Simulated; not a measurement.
# HgO2Rb2, PBEsol with spin-orbit coupling: a self-consistent calculation at fixed positions

Program: an electronic-structure code (development build), plane waves with its own PAW datasets. The cell is a known structure type with other elements put in, at an estimated volume, with no exact symmetry. It was generated, and needn't be a real material.

## Input

Lengths are in Å, energies in eV and positions fractional. Keys for the starting density, mixing and convergence are left out.

```yaml
crystal:
  lattice:
    - [0.00987121, 4.0059673, 0.03445384]
    - [4.04102155, 0.00987121, -0.02488233]
    - [2.06824645, 1.94865601, -7.05031499]
  atoms:
    - { symbol: Hg, position: [0.056605, 0.01248, 0.98586] }
    - { symbol: O, position: [0.197383, 0.095134, 0.721206] }
    - { symbol: O, position: [0.771321, 0.85873, 0.270673] }
    - { symbol: Rb, position: [0.306019, 0.314627, 0.363422] }
    - { symbol: Rb, position: [0.697568, 0.639886, 0.674885] }
kpoints:
  mp_grid: { grid: [5, 5, 3], shift: [0.5, 0.0, 0.5] }
magnetization:
  noncollinear: true
  spin_orbit: true
scf:
  occupations: { method: cold, width: 0.1358 }
hamiltonian:
  pseudopotentials: { kind: paw_fr }
  xc: pbesol
basis:
  ecutwfc: 420
```

## Result

- Free energy: -21264.2794 eV per cell, -4252.8559 eV per atom (its zero depends on the PAW datasets)
- Energy extrapolated to zero smearing: -21264.2794 eV per cell
- Valence electrons: 50
- k-points at the start of the run: 38
- Spin: spinor wavefunctions, with every site's spin moment under 0.01 μB

Electrons near each atom are the smooth valence density's integral over a sphere (radii in Å: Hg 1.40, O 0.95, Rb 1.40). The spheres may overlap, only waves up to 11 Å⁻¹ are summed, and the values aren't ionic charges.

| Atom | Electrons |
|---|---|
| Hg 1 | 18.88 |
| O 2 | 5.65 |
| O 3 | 5.50 |
| Rb 4 | 7.52 |
| Rb 5 | 7.50 |

Long-wave Fourier components of the smooth valence density, as the integral over the cell of the density times exp(-iG·r), in electrons:

| h k l | d, Å | Re | Im |
|---|---|---|---|
| 0 0 1 | 7.054 | 7.80 | 2.49 |
| 0 1 1 | 3.897 | 16.0 | 1.03 |
| 0 1 0 | 3.872 | 16.7 | -0.89 |
| 1 0 0 | 3.871 | 12.6 | -4.87 |
| 1 0 1 | 3.836 | 17.3 | -1.86 |
| 0 0 2 | 3.527 | 0.44 | 2.87 |
| 0 1 2 | 3.084 | 12.9 | -1.23 |
| 1 0 -1 | 3.075 | 10.6 | -5.21 |
| 0 1 -1 | 3.046 | 13.5 | -0.72 |
| 1 0 2 | 3.024 | 15.8 | -4.99 |
| 1 1 1 | 2.852 | 26.7 | -1.80 |
| 1 -1 0 | 2.837 | 25.9 | -4.75 |
| 1 -1 -1 | 2.652 | -0.28 | -3.42 |
| 1 1 0 | 2.647 | 1.74 | -6.22 |

This state isn't known to be the ground state.
